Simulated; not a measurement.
# SLa, a composed functional: a self-consistent calculation at fixed positions

Program: an electronic-structure code (development build), plane waves with its own PAW datasets. The cell is a known structure type with other elements put in, at an estimated volume. It was generated, and needn't be a real material.

## Input

Lengths are in Å, energies in eV and positions fractional. Keys for the starting density, mixing and convergence are left out.

```yaml
crystal:
  lattice:
    - [0.0, 2.853087, 2.853087]
    - [2.853087, 0.0, 2.853087]
    - [2.853087, 2.853087, 0.0]
  atoms:
    - { symbol: S, position: [0.0, 0.0, 0.0] }
    - { symbol: La, position: [0.5, 0.5, 0.5] }
kpoints:
  mp_grid: { grid: [3, 3, 3], shift: [0, 0, 0] }
magnetization:
  spin_polarized: false
scf:
  occupations: { method: fermi_dirac }
hamiltonian:
  pseudopotentials: { kind: paw }
  xc: { preset: r2scan0, exx: 0.058 }
basis:
  ecutwfc: 500
```

## Result

The hybrid ran on the mesh above. Its free energy and density were then corrected to a 6×6×6 mesh, by adding the change that an r2SCAN run showed between the two meshes.

- Free energy: -7175.1823 eV per cell, -3587.5912 eV per atom (its zero depends on the PAW datasets)
- Valence electrons: 17
- k-points at the start of the run: 4
- Spin: not polarised

Electrons near each atom are the smooth valence density's integral over a sphere (radii in Å: S 1.32, La 1.40). The spheres may overlap, only waves up to 11 Å⁻¹ are summed, and the values aren't ionic charges.

| Atom | Electrons |
|---|---|
| S 1 | 5.57 |
| La 2 | 8.30 |

Long-wave Fourier components of the smooth valence density, as its integral over the cell times exp(-iG·r), in electrons:

| h k l | d, Å | Re | Im |
|---|---|---|---|
| 0 0 1 | 3.295 | -1.53 | 0.00 |
| 0 1 0 | 3.295 | -1.53 | 0.00 |
| 1 0 0 | 3.295 | -1.53 | 0.00 |
| 1 1 1 | 3.295 | -1.53 | 0.00 |
| 0 1 1 | 2.853 | 6.10 | 0.00 |
| 1 0 1 | 2.853 | 6.10 | 0.00 |
| 1 1 0 | 2.853 | 6.10 | 0.00 |
| 0 1 -1 | 2.017 | 2.26 | 0.00 |
| 1 0 -1 | 2.017 | 2.26 | 0.00 |
| 1 1 2 | 2.017 | 2.26 | 0.00 |
| 1 2 1 | 2.017 | 2.26 | 0.00 |
| 1 -1 0 | 2.017 | 2.26 | 0.00 |
| 2 1 1 | 2.017 | 2.26 | 0.00 |
| 0 1 2 | 1.720 | -0.40 | 0.00 |

This state isn't known to be the ground state.
